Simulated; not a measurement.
# Sb2Zr2Be2, a composed functional: a self-consistent calculation at fixed positions

Program: an electronic-structure code (development build), plane waves with its own PAW datasets. The cell is a known structure type with other elements put in, then strained and with its atoms displaced. It was generated, and needn't be a real material.

## Input

Lengths are in Å, energies in eV and positions fractional. Keys for the starting density, mixing and convergence are left out.

```yaml
crystal:
  lattice:
    - [4.134212, 0.107631, 0.089913]
    - [0.107631, 4.13422, -0.043134]
    - [0.149151, -0.071553, 6.88313]
  atoms:
    - { symbol: Sb, position: [0.97746, 0.566307, 0.763565] }
    - { symbol: Sb, position: [0.4994, 0.980712, 0.220242] }
    - { symbol: Zr, position: [0.029757, 0.495112, 0.363804] }
    - { symbol: Zr, position: [0.510756, 0.046848, 0.626376] }
    - { symbol: Be, position: [0.975486, 0.997247, 0.035098] }
    - { symbol: Be, position: [0.468508, 0.451007, 0.047343] }
kpoints:
  mp_grid: { grid: [4, 4, 3], shift: [0.5, 0.5, 0.0] }
magnetization:
  spin_polarized: false
scf:
  occupations: { method: fermi_dirac }
  lower_state_search: "off"
hamiltonian:
  pseudopotentials: { kind: paw }
  xc: { exchange: { slater: 0.66, rpw86: 0.34 }, correlation: pbesol }
basis:
  ecutwfc: 420
```

## Result

- Free energy: -21137.0379 eV per cell, -3522.8396 eV per atom (its zero depends on the PAW datasets)
- Energy extrapolated to zero smearing: -21136.9505 eV per cell
- Valence electrons: 58
- k-points at the start of the run: 24
- Spin: not polarised

Electrons near each atom are the smooth valence density's integral over a sphere (radii in Å: Sb 1.40, Zr 1.40, Be 1.31). The spheres may overlap, only waves up to 11 Å⁻¹ are summed, and the values aren't ionic charges.

| Atom | Electrons |
|---|---|
| Sb 1 | 13.29 |
| Sb 2 | 13.49 |
| Zr 3 | 10.06 |
| Zr 4 | 9.98 |
| Be 5 | 1.81 |
| Be 6 | 1.81 |

Long-wave Fourier components of the smooth valence density, as its integral over the cell times exp(-iG·r), in electrons:

| h k l | d, Å | Re | Im |
|---|---|---|---|
| 0 0 1 | 6.877 | -7.34 | -1.07 |
| 0 1 0 | 4.129 | 0.52 | 2.93 |
| 1 0 0 | 4.127 | -0.17 | 0.51 |
| 1 0 1 | 3.610 | -3.49 | 10.4 |
| 0 1 -1 | 3.576 | 2.69 | 10.8 |
| 0 1 1 | 3.505 | -0.65 | -6.93 |
| 1 0 -1 | 3.472 | 2.21 | -9.04 |
| 0 0 2 | 3.438 | -18.5 | -2.77 |
| 1 1 0 | 2.999 | -27.8 | 4.78 |
| 1 -1 0 | 2.845 | -25.4 | -3.49 |
| 1 1 1 | 2.765 | 1.60 | -1.18 |
| 1 1 -1 | 2.733 | 9.14 | -1.89 |
| 1 0 2 | 2.701 | 0.13 | 13.5 |
| 1 -1 1 | 2.673 | 12.1 | 1.02 |

This state isn't known to be the ground state.
